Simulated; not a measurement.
# K2SnCl6Hf2Pt4, r2SCAN: a self-consistent calculation at fixed positions

Program: an electronic-structure code (development build), plane waves with its own PAW datasets. The cell is a stack of two films. It was generated, and needn't be a real material.

## Input

Lengths are in Å, energies in eV and positions fractional. Keys for the starting density, mixing and convergence are left out.

```yaml
crystal:
  lattice:
    - [6.119438, -0.015092, -0.003615]
    - [3.07279, -5.306651, -0.000264]
    - [-0.006784, -0.003344, 11.48872]
  atoms:
    - { symbol: K, position: [0.159926, 0.079807, 0.498988] }
    - { symbol: K, position: [0.490686, 0.422881, 0.166786] }
    - { symbol: Sn, position: [0.816434, 0.759665, 0.333559] }
    - { symbol: Cl, position: [0.133473, 0.606471, 0.490461] }
    - { symbol: Cl, position: [0.650349, 0.079862, 0.496016] }
    - { symbol: Cl, position: [0.488033, 0.932436, 0.170118] }
    - { symbol: Cl, position: [0.980509, 0.43316, 0.162206] }
    - { symbol: Cl, position: [0.97687, 0.924783, 0.164396] }
    - { symbol: Cl, position: [0.654445, 0.586283, 0.494071] }
    - { symbol: Hf, position: [0.748463, 0.648645, 0.854623] }
    - { symbol: Hf, position: [0.076761, 0.985333, 0.925167] }
    - { symbol: Pt, position: [0.249471, 0.154658, 0.754787] }
    - { symbol: Pt, position: [0.411309, 0.3273, 0.89043] }
    - { symbol: Pt, position: [0.748873, 0.151238, 0.752709] }
    - { symbol: Pt, position: [0.239221, 0.656813, 0.757872] }
kpoints:
  mp_grid: { grid: [4, 4, 2], shift: [0.0, 0.0, 0.0] }
magnetization:
  spin_polarized: false
scf:
  occupations: { method: fermi_dirac }
  lower_state_search: "off"
hamiltonian:
  pseudopotentials: { kind: paw }
  xc: r2scan
basis:
  ecutwfc: 500
```

## Result

- Free energy: -97244.3491 eV per cell, -6482.9566 eV per atom (its zero depends on the PAW datasets)
- Energy extrapolated to zero smearing: -97244.2442 eV per cell
- Valence electrons: 198
- k-points at the start of the run: 20
- Spin: not polarised

Electrons near each atom are the smooth valence density's integral over a sphere (radii in Å: K 1.40, Sn 1.40, Cl 1.28, Hf 1.40, Pt 1.40). The spheres may overlap, only waves up to 11 Å⁻¹ are summed, and the values aren't ionic charges.

| Atom | Electrons |
|---|---|
| K 1 | 7.88 |
| K 2 | 7.86 |
| Sn 3 | 12.13 |
| Cl 4 | 6.26 |
| Cl 5 | 6.25 |
| Cl 6 | 6.25 |
| Cl 7 | 6.24 |
| Cl 8 | 6.28 |
| Cl 9 | 6.25 |
| Hf 10 | 23.40 |
| Hf 11 | 23.78 |
| Pt 12 | 17.02 |
| Pt 13 | 17.36 |
| Pt 14 | 16.97 |
| Pt 15 | 17.05 |

Long-wave Fourier components of the smooth valence density, as its integral over the cell times exp(-iG·r), in electrons:

| h k l | d, Å | Re | Im |
|---|---|---|---|
| 0 0 1 | 11.489 | 31.8 | 57.1 |
| 0 0 2 | 5.744 | -29.0 | 48.4 |
| 1 1 0 | 5.311 | 4.24 | 7.80 |
| 0 1 0 | 5.299 | 12.2 | 5.01 |
| 1 0 0 | 5.288 | 11.7 | -1.30 |
| 1 1 -1 | 4.822 | 11.3 | -17.7 |
| 1 1 1 | 4.819 | 13.6 | 10.0 |
| 0 1 1 | 4.813 | 17.4 | 1.01 |
| 0 1 -1 | 4.811 | -11.3 | -8.54 |
| 1 0 -1 | 4.806 | -12.4 | -5.70 |
| 1 0 1 | 4.801 | 19.7 | -7.03 |
| 1 1 -2 | 3.901 | 7.15 | -2.53 |
| 1 1 2 | 3.898 | 8.87 | -19.8 |
| 0 1 2 | 3.896 | -7.53 | 0.87 |

This state isn't known to be the ground state.
